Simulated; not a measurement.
# YPd2Sn, a composed functional: a self-consistent calculation at fixed positions

Program: an electronic-structure code (development build), plane waves with its own PAW datasets. The cell matches entry 1523938 of the Crystallography Open Database, at 1.024 times its volume per atom.

## Input

Lengths are in Å, energies in eV and positions fractional. Keys for the starting density, mixing and convergence are left out.

```yaml
crystal:
  lattice:
    - [0.0, 3.37736021, 3.37736021]
    - [3.37736021, 0.0, 3.37736021]
    - [3.37736021, 3.37736021, 0.0]
  atoms:
    - { symbol: "Y", position: [0.5, 0.5, 0.5] }
    - { symbol: Pd, position: [0.25, 0.25, 0.25], spin: 1.0 }
    - { symbol: Pd, position: [0.75, 0.75, 0.75], spin: 1.0 }
    - { symbol: Sn, position: [0.0, 0.0, 0.0] }
kpoints:
  mp_grid: { grid: [5, 5, 5], shift: [0, 0, 0] }
magnetization:
  spin_polarized: true
scf:
  occupations: { method: cold, width: 0.1507 }
hamiltonian:
  pseudopotentials: { kind: paw }
  xc:
    exchange: pbe
    correlation: pbe
    exx: { coeff: 0.417, omega: 0.18 }
basis:
  ecutwfc: 420
```

## Result

- Free energy: -23842.4144 eV per cell, -5960.6036 eV per atom (its zero depends on the PAW datasets)
- Energy extrapolated to zero smearing: -23842.4128 eV per cell
- Valence electrons: 61
- k-points at the start of the run: 10
- Spin: collinear, with every site's spin moment under 0.01 μB

Electrons near each atom are the smooth valence density's integral over a sphere (radii in Å: Y 1.40, Pd 1.40, Sn 1.40). The spheres may overlap, only waves up to 11 Å⁻¹ are summed, and the values aren't ionic charges.

| Atom | Electrons |
|---|---|
| Y 1 | 8.83 |
| Pd 2 | 17.42 |
| Pd 3 | 17.42 |
| Sn 4 | 12.27 |

Long-wave Fourier components of the smooth valence density, as its integral over the cell times exp(-iG·r), in electrons:

| h k l | d, Å | Re | Im |
|---|---|---|---|
| 0 0 1 | 3.900 | 3.17 | 0.00 |
| 0 1 0 | 3.900 | 3.17 | 0.00 |
| 1 0 0 | 3.900 | 3.17 | 0.00 |
| 1 1 1 | 3.900 | 3.17 | 0.00 |
| 0 1 1 | 3.377 | -10.7 | 0.00 |
| 1 0 1 | 3.377 | -10.7 | 0.00 |
| 1 1 0 | 3.377 | -10.7 | 0.00 |
| 0 1 -1 | 2.388 | 29.1 | 0.00 |
| 1 0 -1 | 2.388 | 29.1 | 0.00 |
| 1 1 2 | 2.388 | 29.1 | 0.00 |
| 1 2 1 | 2.388 | 29.1 | 0.00 |
| 1 -1 0 | 2.388 | 29.1 | 0.00 |
| 2 1 1 | 2.388 | 29.1 | 0.00 |
| 0 1 2 | 2.037 | 2.41 | 0.00 |

This state isn't known to be the ground state.
